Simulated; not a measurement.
# CN, a composed functional: a self-consistent calculation at fixed positions

Program: an electronic-structure code (development build), plane waves with its own PAW datasets. The system is an isolated atom, molecule or cluster in a periodic box.

## Input

Lengths are in Å, energies in eV and positions fractional. Keys for the starting density, mixing and convergence are left out.

```yaml
crystal:
  lattice:
    - [9.405247, 0.0, 0.0]
    - [0.0, 8.55242, 0.0]
    - [0.0, 0.0, 8.857682]
  atoms:
    - { symbol: C, position: [0.438863037, 0.517075212, 0.487296286], spin: 1.0 }
    - { symbol: "N", position: [0.561136963, 0.482924788, 0.512703714] }
kpoints:
  mp_grid: { grid: [1, 1, 1], shift: [0, 0, 0] }
magnetization:
  spin_polarized: true
scf:
  occupations: { method: fermi_dirac, width: 0.0296 }
hamiltonian:
  pseudopotentials: { kind: paw }
  xc: { exchange: pbe, correlation: pbe, exx: { coeff: 0.402 } }
basis:
  ecutwfc: 420
```

## Result

- Free energy: -629.8106 eV per cell, -314.9053 eV per atom (its zero depends on the PAW datasets)
- Valence electrons: 9
- k-points at the start of the run: 1
- Spin: collinear
- Total spin moment of the cell: about 1.0 μB

Electrons near each atom are the smooth valence density's integral over a sphere (radii in Å: C 1.06, N 1.02). The spheres may overlap, only waves up to 11 Å⁻¹ are summed, and the values aren't ionic charges. The spin moments are the program's own, from other spheres that don't overlap.

| Atom | Electrons | Spin moment, μB |
|---|---|---|
| C 1 | 4.11 | 0.27 |
| N 2 | 5.05 | 0.04 |

Long-wave Fourier components of the smooth valence density, as its integral over the cell times exp(-iG·r), in electrons:

| h k l | d, Å | Re | Im |
|---|---|---|---|
| 1 0 0 | 9.405 | -7.92 | 0.57 |
| 0 0 1 | 8.858 | -8.42 | 0.12 |
| 0 1 0 | 8.552 | -8.36 | -0.16 |
| 1 0 1 | 6.448 | 7.19 | -0.67 |
| 1 0 -1 | 6.448 | 7.65 | -0.45 |
| 1 1 0 | 6.327 | 7.67 | -0.41 |
| 1 -1 0 | 6.327 | 7.07 | -0.70 |
| 0 1 1 | 6.153 | 7.90 | 0.04 |
| 0 1 -1 | 6.153 | 7.78 | 0.28 |
| 1 1 1 | 5.149 | -7.04 | 0.51 |
| 1 1 -1 | 5.149 | -7.36 | 0.28 |
| 1 -1 1 | 5.149 | -6.36 | 0.78 |
| 1 -1 -1 | 5.149 | -6.90 | 0.58 |
| 2 0 0 | 4.703 | 5.31 | -0.98 |

This state isn't known to be the ground state.
